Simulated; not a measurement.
# B2As6, a composed functional: a self-consistent calculation at fixed positions

Program: an electronic-structure code (development build), plane waves with its own PAW datasets. The cell is a known structure type with other elements put in, then strained and with its atoms displaced. It was generated, and needn't be a real material.

## Input

Lengths are in Å, energies in eV and positions fractional. Keys for the starting density, mixing and convergence are left out.

```yaml
crystal:
  lattice:
    - [5.731155, -0.124321, 0.021864]
    - [-2.973242, 4.919941, 0.047262]
    - [0.023279, 0.071545, 6.068208]
  atoms:
    - { symbol: B, position: [0.341903, 0.688647, 0.238618] }
    - { symbol: B, position: [0.663737, 0.33184, 0.734728] }
    - { symbol: As, position: [0.026372, 0.353266, 0.246749] }
    - { symbol: As, position: [0.715967, 0.060849, 0.738582] }
    - { symbol: As, position: [0.617828, 0.652693, 0.259816] }
    - { symbol: As, position: [0.945756, 0.629361, 0.756406] }
    - { symbol: As, position: [0.296578, 0.941885, 0.243763] }
    - { symbol: As, position: [0.353041, 0.3155, 0.738417] }
kpoints:
  mp_grid: { grid: [2, 2, 2], shift: [0, 0, 0] }
magnetization:
  spin_polarized: false
scf:
  occupations: { method: fermi_dirac, width: 0.1224 }
hamiltonian:
  pseudopotentials: { kind: paw }
  xc:
    exchange: pbe
    correlation: pbe
    exx: { coeff: 0.324, omega: 0.221 }
basis:
  ecutwfc: 420
```

## Result

The hybrid ran on the mesh above. Its free energy and density were then corrected to a 4×4×3 mesh, by adding the change that a PBE run showed between the two meshes.

- Free energy: -29443.2605 eV per cell, -3680.4076 eV per atom (its zero depends on the PAW datasets)
- Valence electrons: 96
- k-points at the start of the run: 8
- Spin: not polarised

Electrons near each atom are the smooth valence density's integral over a sphere (radii in Å: B 1.15, As 1.40). The spheres may overlap, only waves up to 11 Å⁻¹ are summed, and the values aren't ionic charges.

| Atom | Electrons |
|---|---|
| B 1 | 4.44 |
| B 2 | 4.49 |
| As 3 | 14.00 |
| As 4 | 14.11 |
| As 5 | 14.14 |
| As 6 | 14.31 |
| As 7 | 14.32 |
| As 8 | 14.10 |

Long-wave Fourier components of the smooth valence density, as its integral over the cell times exp(-iG·r), in electrons:

| h k l | d, Å | Re | Im |
|---|---|---|---|
| 0 0 1 | 6.067 | -1.48 | -0.05 |
| 1 -1 0 | 5.030 | -3.64 | -0.27 |
| 0 1 0 | 4.853 | -7.04 | -2.16 |
| 1 0 0 | 4.840 | -1.36 | 0.84 |
| 1 -1 -1 | 3.882 | -12.1 | -2.30 |
| 1 -1 1 | 3.863 | 8.92 | 0.44 |
| 0 1 1 | 3.835 | 14.2 | 1.77 |
| 1 0 1 | 3.819 | -12.5 | 0.79 |
| 1 0 -1 | 3.749 | 15.9 | -3.19 |
| 0 1 -1 | 3.746 | -14.1 | 0.41 |
| 0 0 2 | 3.033 | -62.9 | -2.52 |
| 1 -2 0 | 2.872 | -26.7 | 1.54 |
| 2 -1 0 | 2.863 | -29.0 | -0.85 |
| 1 1 0 | 2.765 | -15.9 | -3.79 |

This state isn't known to be the ground state.
